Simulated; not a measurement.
# Hf2Ge11Fe12, PBE: a self-consistent calculation at fixed positions

Program: an electronic-structure code (development build), plane waves with its own PAW datasets. The cell is a crystal's, with a point defect. It was generated, and needn't be a real material.

## Input

Lengths are in Å, energies in eV and positions fractional. Keys for the starting density, mixing and convergence are left out.

```yaml
crystal:
  lattice:
    - [7.522978, 4.288341, 0.000197]
    - [-2.491776, 4.260831, 0.0155]
    - [2.50334, 4.296188, 7.805768]
  atoms:
    - { symbol: Hf, position: [0.996672, 0.001807, 0.001709] }
    - { symbol: Hf, position: [0.504643, 0.502074, 0.997598] }
    - { symbol: Ge, position: [0.415434, 0.752159, 0.49815] }
    - { symbol: Ge, position: [0.915105, 0.244468, 0.502715] }
    - { symbol: Ge, position: [0.084037, 0.754868, 0.501194] }
    - { symbol: Ge, position: [0.576675, 0.25825, 0.497601] }
    - { symbol: Ge, position: [0.658316, 0.004261, 0.007094] }
    - { symbol: Ge, position: [0.334563, 0.992237, 0.997715] }
    - { symbol: Ge, position: [0.828043, 0.496724, 0.996315] }
    - { symbol: Ge, position: [0.327064, 0.317485, 0.346292] }
    - { symbol: Ge, position: [0.825072, 0.827898, 0.343766] }
    - { symbol: Ge, position: [0.176766, 0.169582, 0.655366] }
    - { symbol: Ge, position: [0.66889, 0.669287, 0.663583] }
    - { symbol: Fe, position: [0.125636, 0.622372, 0.254903] }
    - { symbol: Fe, position: [0.62537, 0.120549, 0.246072] }
    - { symbol: Fe, position: [0.125816, 0.127775, 0.24501] }
    - { symbol: Fe, position: [0.622872, 0.626189, 0.247889] }
    - { symbol: Fe, position: [0.376832, 0.870217, 0.250289] }
    - { symbol: Fe, position: [0.874785, 0.359715, 0.254791] }
    - { symbol: Fe, position: [0.129947, 0.631865, 0.749429] }
    - { symbol: Fe, position: [0.618907, 0.117773, 0.757358] }
    - { symbol: Fe, position: [0.372036, 0.376018, 0.751954] }
    - { symbol: Fe, position: [0.875797, 0.87827, 0.747701] }
    - { symbol: Fe, position: [0.372891, 0.872972, 0.751445] }
    - { symbol: Fe, position: [0.871991, 0.375251, 0.753815] }
kpoints:
  mp_grid: { grid: [3, 4, 3], shift: [0.0, 0.0, 0.0] }
magnetization:
  spin_polarized: false
scf:
  occupations: { method: methfessel_paxton, width: 0.1797 }
  lower_state_search: "off"
hamiltonian:
  pseudopotentials: { kind: paw }
  xc: pbe
basis:
  ecutwfc: 420
```

## Result

- Free energy: -132454.1367 eV per cell, -5298.1655 eV per atom (its zero depends on the PAW datasets)
- Energy extrapolated to zero smearing: -132454.1149 eV per cell
- Valence electrons: 398
- k-points at the start of the run: 19
- Spin: not polarised

Electrons near each atom are the smooth valence density's integral over a sphere (radii in Å: Hf 1.40, Ge 1.40, Fe 1.40). The spheres may overlap, only waves up to 11 Å⁻¹ are summed, and the values aren't ionic charges.

| Atom | Electrons |
|---|---|
| Hf 1 | 23.91 |
| Hf 2 | 24.03 |
| Ge 3 | 13.47 |
| Ge 4 | 13.42 |
| Ge 5 | 13.42 |
| Ge 6 | 13.38 |
| Ge 7 | 13.63 |
| Ge 8 | 13.52 |
| Ge 9 | 13.55 |
| Ge 10 | 13.33 |
| Ge 11 | 13.31 |
| Ge 12 | 13.33 |
| Ge 13 | 13.36 |
| Fe 14 | 16.16 |
| Fe 15 | 16.43 |
| Fe 16 | 16.13 |
| Fe 17 | 16.36 |
| Fe 18 | 16.38 |
| Fe 19 | 16.12 |
| Fe 20 | 16.16 |
| Fe 21 | 16.31 |
| Fe 22 | 16.18 |
| Fe 23 | 16.35 |
| Fe 24 | 16.23 |
| Fe 25 | 16.34 |

Long-wave Fourier components of the smooth valence density, as its integral over the cell times exp(-iG·r), in electrons:

| h k l | d, Å | Re | Im |
|---|---|---|---|
| 0 0 1 | 7.798 | 7.79 | 0.39 |
| 1 0 1 | 7.571 | -7.12 | 13.7 |
| 1 0 0 | 7.570 | -9.47 | 10.6 |
| 0 1 1 | 4.714 | 10.0 | -2.28 |
| 0 1 0 | 4.697 | 14.2 | 0.01 |
| 1 0 2 | 4.457 | -5.90 | 8.80 |
| 1 0 -1 | 4.457 | -8.66 | 12.8 |
| 2 0 1 | 4.329 | -7.20 | 5.24 |
| 1 -1 0 | 4.309 | -6.34 | -8.15 |
| 1 1 1 | 4.268 | -5.57 | -10.7 |
| 0 0 2 | 3.899 | -56.3 | 2.33 |
| 2 0 2 | 3.785 | 20.7 | 9.48 |
| 2 0 0 | 3.785 | 20.3 | 8.72 |
| 1 -1 -1 | 3.780 | 15.4 | -8.61 |

This state isn't known to be the ground state.
